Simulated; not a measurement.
# V4O10, a composed functional: a self-consistent calculation at fixed positions

Program: an electronic-structure code (development build), plane waves with its own PAW datasets. The cell is strained, with displaced atoms. It was generated, and needn't be a real material.

## Input

Lengths are in Å, energies in eV and positions fractional. Keys for the starting density, mixing and convergence are left out.

```yaml
crystal:
  lattice:
    - [11.7452359, -0.06590181, 0.01914065]
    - [-0.02038595, 3.610967, 0.01686585]
    - [0.00726728, 0.02070093, 4.50873275]
  atoms:
    - { symbol: V, position: [0.60304737, 0.24281829, 0.11328908], spin: 2.0 }
    - { symbol: V, position: [0.89645213, 0.24330467, 0.09942873], spin: 2.0 }
    - { symbol: V, position: [0.10182924, 0.75518621, 0.88646128], spin: 2.0 }
    - { symbol: V, position: [0.40041311, 0.74300468, 0.88170054], spin: 2.0 }
    - { symbol: O, position: [0.43021098, 0.24797345, 0.98783355] }
    - { symbol: O, position: [0.06977849, 0.26066947, 0.99151503] }
    - { symbol: O, position: [0.93016286, 0.74513813, 0.00144376] }
    - { symbol: O, position: [0.5665656, 0.75507628, 0.0043122] }
    - { symbol: O, position: [0.60715035, 0.24476795, 0.47311535] }
    - { symbol: O, position: [0.89018147, 0.2532351, 0.4713869] }
    - { symbol: O, position: [0.10591488, 0.74680039, 0.54470894] }
    - { symbol: O, position: [0.39581233, 0.76099468, 0.53775377] }
    - { symbol: O, position: [0.75110747, 0.25055905, 0.99995148] }
    - { symbol: O, position: [0.24708135, 0.73774432, 0.00138778] }
kpoints:
  mp_grid: { grid: [2, 5, 4], shift: [0.0, 0.5, 0.0] }
magnetization:
  spin_polarized: true
scf:
  occupations: { method: fermi_dirac, width: 0.1418 }
hamiltonian:
  pseudopotentials: { kind: paw }
  xc: { exchange: { rpw86: 0.72, b88: 0.28 }, correlation: pbe }
basis:
  ecutwfc: 420
```

## Result

- Free energy: -17446.3217 eV per cell, -1246.1658 eV per atom (its zero depends on the PAW datasets)
- Energy extrapolated to zero smearing: -17446.3178 eV per cell
- Valence electrons: 112
- k-points at the start of the run: 22
- Spin: collinear, with every site's spin moment under 0.01 μB

Electrons near each atom are the smooth valence density's integral over a sphere (radii in Å: V 1.40, O 0.95). The spheres may overlap, only waves up to 11 Å⁻¹ are summed, and the values aren't ionic charges.

| Atom | Electrons |
|---|---|
| V 1 | 13.85 |
| V 2 | 13.81 |
| V 3 | 14.39 |
| V 4 | 14.16 |
| O 5 | 5.72 |
| O 6 | 5.73 |
| O 7 | 5.73 |
| O 8 | 5.73 |
| O 9 | 5.63 |
| O 10 | 5.57 |
| O 11 | 5.75 |
| O 12 | 5.73 |
| O 13 | 5.72 |
| O 14 | 5.68 |

Long-wave Fourier components of the smooth valence density, as its integral over the cell times exp(-iG·r), in electrons:

| h k l | d, Å | Re | Im |
|---|---|---|---|
| 1 0 0 | 11.745 | -0.09 | 0.41 |
| 2 0 0 | 5.872 | 20.9 | -0.04 |
| 0 0 1 | 4.509 | 42.0 | 2.25 |
| 1 0 1 | 4.214 | 18.9 | 0.62 |
| 1 0 -1 | 4.204 | -17.4 | -0.22 |
| 3 0 0 | 3.915 | -1.56 | -0.69 |
| 0 1 0 | 3.611 | 0.33 | -0.01 |
| 2 0 1 | 3.582 | 5.85 | 1.41 |
| 2 0 -1 | 3.570 | 7.04 | -1.01 |
| 1 -1 0 | 3.462 | -35.3 | 0.90 |
| 1 1 0 | 3.440 | 33.9 | 0.89 |
| 2 -1 0 | 3.091 | 0.18 | -1.44 |
| 2 1 0 | 3.060 | 0.71 | 0.64 |
| 3 0 1 | 2.961 | 23.1 | 0.02 |

This state isn't known to be the ground state.
